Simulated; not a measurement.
# As2Rh2La2, a composed functional: a self-consistent calculation at fixed positions

Program: an electronic-structure code (development build), plane waves with its own PAW datasets. The cell is strained, with displaced atoms. It was generated, and needn't be a real material.

## Input

Lengths are in Å, energies in eV and positions fractional. Keys for the starting density, mixing and convergence are left out.

```yaml
crystal:
  lattice:
    - [0.056352, 3.953391, 0.012996]
    - [4.146312, 0.056352, 0.123311]
    - [1.881186, 1.981671, -7.227215]
  atoms:
    - { symbol: As, position: [0.037967, 0.017314, 0.994688] }
    - { symbol: As, position: [0.79239, 0.230585, 0.497839] }
    - { symbol: Rh, position: [0.164931, 0.151487, 0.663395] }
    - { symbol: Rh, position: [0.915437, 0.480527, 0.167629] }
    - { symbol: La, position: [0.560989, 0.547398, 0.848512] }
    - { symbol: La, position: [0.366351, 0.876319, 0.323161] }
kpoints:
  mp_grid: { grid: [5, 5, 3], shift: [0.0, 0.5, 0.0] }
magnetization:
  spin_polarized: false
scf:
  occupations: { method: fermi_dirac }
  lower_state_search: "off"
hamiltonian:
  pseudopotentials: { kind: paw }
  xc:
    exchange: { pbe: { weight: 1.0, kappa: 0.681, mu: 0.2038 } }
    correlation: lda
basis:
  ecutwfc: 420
```

## Result

- Free energy: -35242.8375 eV per cell, -5873.8062 eV per atom (its zero depends on the PAW datasets)
- Energy extrapolated to zero smearing: -35242.7856 eV per cell
- Valence electrons: 86
- k-points at the start of the run: 38
- Spin: not polarised

Electrons near each atom are the smooth valence density's integral over a sphere (radii in Å: As 1.40, Rh 1.40, La 1.40). The spheres may overlap, only waves up to 11 Å⁻¹ are summed, and the values aren't ionic charges.

| Atom | Electrons |
|---|---|
| As 1 | 14.66 |
| As 2 | 14.77 |
| Rh 3 | 16.75 |
| Rh 4 | 16.65 |
| La 5 | 8.37 |
| La 6 | 8.39 |

Long-wave Fourier components of the smooth valence density, as its integral over the cell times exp(-iG·r), in electrons:

| h k l | d, Å | Re | Im |
|---|---|---|---|
| 0 0 1 | 7.285 | 0.88 | -0.69 |
| 0 1 0 | 4.046 | 6.40 | -19.3 |
| 0 1 1 | 3.921 | 4.71 | 23.8 |
| 1 0 0 | 3.819 | 22.7 | 1.81 |
| 1 0 1 | 3.809 | 18.6 | -6.49 |
| 0 0 2 | 3.643 | 5.55 | -11.2 |
| 0 1 -1 | 3.248 | -12.4 | 3.48 |
| 1 0 -1 | 3.073 | -1.09 | 1.44 |
| 0 1 2 | 3.062 | 1.37 | -5.58 |
| 1 0 2 | 3.058 | 5.45 | -7.91 |
| 1 1 1 | 2.899 | 0.52 | 6.19 |
| 1 -1 0 | 2.820 | 1.44 | -3.06 |
| 1 1 0 | 2.737 | 9.19 | -25.3 |
| 1 -1 1 | 2.663 | 9.16 | 15.6 |

This state isn't known to be the ground state.
